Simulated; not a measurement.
# B8Mo2Th2, PBE: a self-consistent calculation at fixed positions

Program: an electronic-structure code (development build), plane waves with its own PAW datasets. The cell is strained, with displaced atoms. It was generated, and needn't be a real material.

## Input

Lengths are in Å, energies in eV and positions fractional. Keys for the starting density, mixing and convergence are left out.

```yaml
crystal:
  lattice:
    - [3.767749, 4.853391, 0.008731]
    - [3.746433, -4.83688, 0.001308]
    - [-0.00506, -0.002898, -3.779447]
  atoms:
    - { symbol: B, position: [0.383311, 0.413735, 0.506748] }
    - { symbol: B, position: [0.590892, 0.612531, 0.481751] }
    - { symbol: Mo, position: [0.194783, 0.15203, 0.959013] }
    - { symbol: Mo, position: [0.801626, 0.817269, 0.010669] }
    - { symbol: B, position: [0.080296, 0.880381, 0.535013] }
    - { symbol: B, position: [0.928886, 0.094657, 0.422757] }
    - { symbol: B, position: [0.379235, 0.080699, 0.464236] }
    - { symbol: B, position: [0.609853, 0.899494, 0.494006] }
    - { symbol: B, position: [0.120469, 0.394681, 0.545188] }
    - { symbol: B, position: [0.928137, 0.613448, 0.524181] }
    - { symbol: Th, position: [0.294885, 0.661143, 0.933756] }
    - { symbol: Th, position: [0.656168, 0.329365, 0.049362] }
kpoints:
  mp_grid: { grid: [3, 3, 5], shift: [0.5, 0.5, 0.5] }
magnetization:
  spin_polarized: false
scf:
  occupations: { method: fermi_dirac }
  lower_state_search: "off"
hamiltonian:
  pseudopotentials: { kind: paw }
  xc: pbe
basis:
  ecutwfc: 420
```

## Result

- Free energy: -37627.1488 eV per cell, -3135.5957 eV per atom (its zero depends on the PAW datasets)
- Energy extrapolated to zero smearing: -37627.0623 eV per cell
- Valence electrons: 76
- k-points at the start of the run: 23
- Spin: not polarised

Electrons near each atom are the smooth valence density's integral over a sphere (radii in Å: B 1.15, Mo 1.40, Th 1.40). The spheres may overlap, only waves up to 11 Å⁻¹ are summed, and the values aren't ionic charges.

| Atom | Electrons |
|---|---|
| B 1 | 3.75 |
| B 2 | 3.57 |
| Mo 3 | 13.05 |
| Mo 4 | 12.94 |
| B 5 | 3.27 |
| B 6 | 2.94 |
| B 7 | 2.98 |
| B 8 | 3.02 |
| B 9 | 3.33 |
| B 10 | 3.05 |
| Th 11 | 8.99 |
| Th 12 | 8.87 |

Long-wave Fourier components of the smooth valence density, as its integral over the cell times exp(-iG·r), in electrons:

| h k l | d, Å | Re | Im |
|---|---|---|---|
| 1 0 0 | 5.951 | 1.17 | -2.32 |
| 0 1 0 | 5.925 | 2.95 | 1.90 |
| 1 -1 0 | 4.845 | 16.7 | -2.15 |
| 0 0 1 | 3.779 | 14.9 | 2.14 |
| 1 1 0 | 3.757 | -3.75 | 1.30 |
| 1 0 -1 | 3.195 | -4.42 | -0.70 |
| 0 1 -1 | 3.188 | 4.99 | 0.44 |
| 1 0 1 | 3.186 | 7.69 | 2.16 |
| 0 1 1 | 3.185 | 3.03 | -0.55 |
| 1 -1 -1 | 2.982 | 9.71 | -2.70 |
| 1 -1 1 | 2.978 | 7.18 | -1.75 |
| 2 0 0 | 2.975 | -12.9 | -2.01 |
| 2 -1 0 | 2.972 | 6.82 | 1.10 |
| 1 -2 0 | 2.963 | 13.8 | -1.53 |

This state isn't known to be the ground state.
